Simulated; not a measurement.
# K3SiF6P, PBE: a self-consistent calculation at fixed positions

Program: an electronic-structure code (development build), plane waves with its own PAW datasets. The cell is a crystal's, with a point defect. It was generated, and needn't be a real material.

## Input

Lengths are in Å, energies in eV and positions fractional. Keys for the starting density, mixing and convergence are left out.

```yaml
crystal:
  lattice:
    - [-0.01318, 4.454383, 4.472672]
    - [4.367973, -0.018541, 4.478033]
    - [4.343292, 4.435062, 0.006141]
  atoms:
    - { symbol: K, position: [0.24642, 0.246333, 0.250839] }
    - { symbol: K, position: [0.758234, 0.74919, 0.752163] }
    - { symbol: K, position: [0.996133, 0.998776, 0.006752] }
    - { symbol: Si, position: [0.501633, 0.490472, 0.496907] }
    - { symbol: F, position: [0.71275, 0.27871, 0.295354] }
    - { symbol: F, position: [0.283101, 0.712222, 0.297323] }
    - { symbol: F, position: [0.294863, 0.71103, 0.704767] }
    - { symbol: F, position: [0.71453, 0.290179, 0.709184] }
    - { symbol: F, position: [0.298136, 0.278322, 0.715964] }
    - { symbol: F, position: [0.708056, 0.706273, 0.294396] }
    - { symbol: P, position: [0.228542, 0.493392, 0.757102] }
kpoints:
  mp_grid: { grid: [4, 4, 4], shift: [0.5, 0.0, 0.5] }
magnetization:
  spin_polarized: false
scf:
  occupations: { method: fermi_dirac }
  lower_state_search: "off"
hamiltonian:
  pseudopotentials: { kind: paw }
  xc: pbe
basis:
  ecutwfc: 420
```

## Result

- Free energy: -10845.7807 eV per cell, -985.9801 eV per atom (its zero depends on the PAW datasets)
- Energy extrapolated to zero smearing: -10845.7697 eV per cell
- Valence electrons: 78
- k-points at the start of the run: 32
- Spin: not polarised

Electrons near each atom are the smooth valence density's integral over a sphere (radii in Å: K 1.40, Si 1.40, F 0.96, P 1.39). The spheres may overlap, only waves up to 11 Å⁻¹ are summed, and the values aren't ionic charges.

| Atom | Electrons |
|---|---|
| K 1 | 7.92 |
| K 2 | 7.96 |
| K 3 | 7.91 |
| Si 4 | 5.99 |
| F 5 | 6.74 |
| F 6 | 6.74 |
| F 7 | 7.07 |
| F 8 | 6.73 |
| F 9 | 7.24 |
| F 10 | 6.71 |
| P 11 | 11.11 |

Long-wave Fourier components of the smooth valence density, as its integral over the cell times exp(-iG·r), in electrons:

| h k l | d, Å | Re | Im |
|---|---|---|---|
| 0 1 0 | 5.133 | -7.83 | -0.35 |
| 1 0 0 | 5.124 | -3.85 | -3.26 |
| 1 1 1 | 5.104 | -9.42 | -0.57 |
| 0 0 1 | 5.094 | -5.31 | 3.45 |
| 1 1 0 | 4.472 | 9.00 | 3.48 |
| 1 0 1 | 4.454 | 12.6 | -0.31 |
| 0 1 1 | 4.362 | 9.37 | -4.05 |
| 2 1 1 | 3.156 | 7.78 | 2.15 |
| 0 1 -1 | 3.155 | 8.11 | 2.17 |
| 1 -1 0 | 3.130 | 7.58 | 1.55 |
| 1 2 1 | 3.127 | 10.9 | -0.61 |
| 1 0 -1 | 3.119 | 6.82 | 0.42 |
| 1 1 2 | 3.103 | 8.57 | -2.56 |
| 1 2 0 | 2.694 | 6.17 | -1.43 |

This state isn't known to be the ground state.
